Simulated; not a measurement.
# B4Ir4Ca2, PBE: a self-consistent calculation at fixed positions

Program: an electronic-structure code (development build), plane waves with its own PAW datasets. The cell is strained, with displaced atoms. It was generated, and needn't be a real material.

## Input

Lengths are in Å, energies in eV and positions fractional. Keys for the starting density, mixing and convergence are left out.

```yaml
crystal:
  lattice:
    - [0.066565, 4.770219, 3.016945]
    - [-0.016024, -4.810557, 3.080483]
    - [5.272605, 0.068021, -3.002589]
  atoms:
    - { symbol: B, position: [0.30557, 0.654249, 0.002451] }
    - { symbol: B, position: [0.66589, 0.300787, 0.012333] }
    - { symbol: B, position: [0.433133, 0.569396, 0.463825] }
    - { symbol: B, position: [0.047147, 0.885918, 0.472978] }
    - { symbol: Ir, position: [0.368463, 0.374128, 0.762475] }
    - { symbol: Ir, position: [0.644669, 0.636522, 0.267485] }
    - { symbol: Ir, position: [0.399625, 0.887436, 0.765657] }
    - { symbol: Ir, position: [0.129491, 0.633811, 0.250632] }
    - { symbol: Ca, position: [0.996454, 0.992702, 0.99741] }
    - { symbol: Ca, position: [0.754035, 0.274047, 0.509717] }
kpoints:
  mp_grid: { grid: [4, 4, 4], shift: [0.0, 0.0, 0.5] }
magnetization:
  spin_polarized: false
scf:
  occupations: { method: fermi_dirac }
  lower_state_search: "off"
hamiltonian:
  pseudopotentials: { kind: paw }
  xc: pbe
basis:
  ecutwfc: 420
```

## Result

- Free energy: -52003.4770 eV per cell, -5200.3477 eV per atom (its zero depends on the PAW datasets)
- Energy extrapolated to zero smearing: -52003.4486 eV per cell
- Valence electrons: 100
- k-points at the start of the run: 32
- Spin: not polarised

Electrons near each atom are the smooth valence density's integral over a sphere (radii in Å: B 1.15, Ir 1.40, Ca 1.40). The spheres may overlap, only waves up to 11 Å⁻¹ are summed, and the values aren't ionic charges.

| Atom | Electrons |
|---|---|
| B 1 | 3.18 |
| B 2 | 3.08 |
| B 3 | 3.21 |
| B 4 | 3.35 |
| Ir 5 | 16.14 |
| Ir 6 | 16.64 |
| Ir 7 | 16.23 |
| Ir 8 | 16.49 |
| Ca 9 | 8.43 |
| Ca 10 | 8.42 |

Long-wave Fourier components of the smooth valence density, as the integral over the cell of the density times exp(-iG·r), in electrons:

| h k l | d, Å | Re | Im |
|---|---|---|---|
| 0 0 1 | 5.297 | 1.00 | -0.47 |
| 1 -1 0 | 4.790 | -0.04 | -0.73 |
| 0 1 0 | 4.659 | -12.8 | 14.4 |
| 1 0 0 | 4.648 | -13.1 | -11.0 |
| 0 1 -1 | 4.641 | -13.4 | -14.6 |
| 1 0 -1 | 4.561 | -13.3 | 11.8 |
| 1 -1 1 | 3.584 | 4.71 | 0.70 |
| 1 -1 -1 | 3.521 | 9.08 | 1.57 |
| 1 1 -1 | 3.048 | 0.00 | 4.30 |
| 1 0 1 | 2.938 | 16.4 | -21.5 |
| 0 1 1 | 2.924 | 21.9 | 16.8 |
| 0 1 -2 | 2.910 | 18.7 | -16.6 |
| 1 0 -2 | 2.873 | 15.9 | 20.2 |
| 1 -2 1 | 2.752 | -6.33 | -4.20 |

This state isn't known to be the ground state.
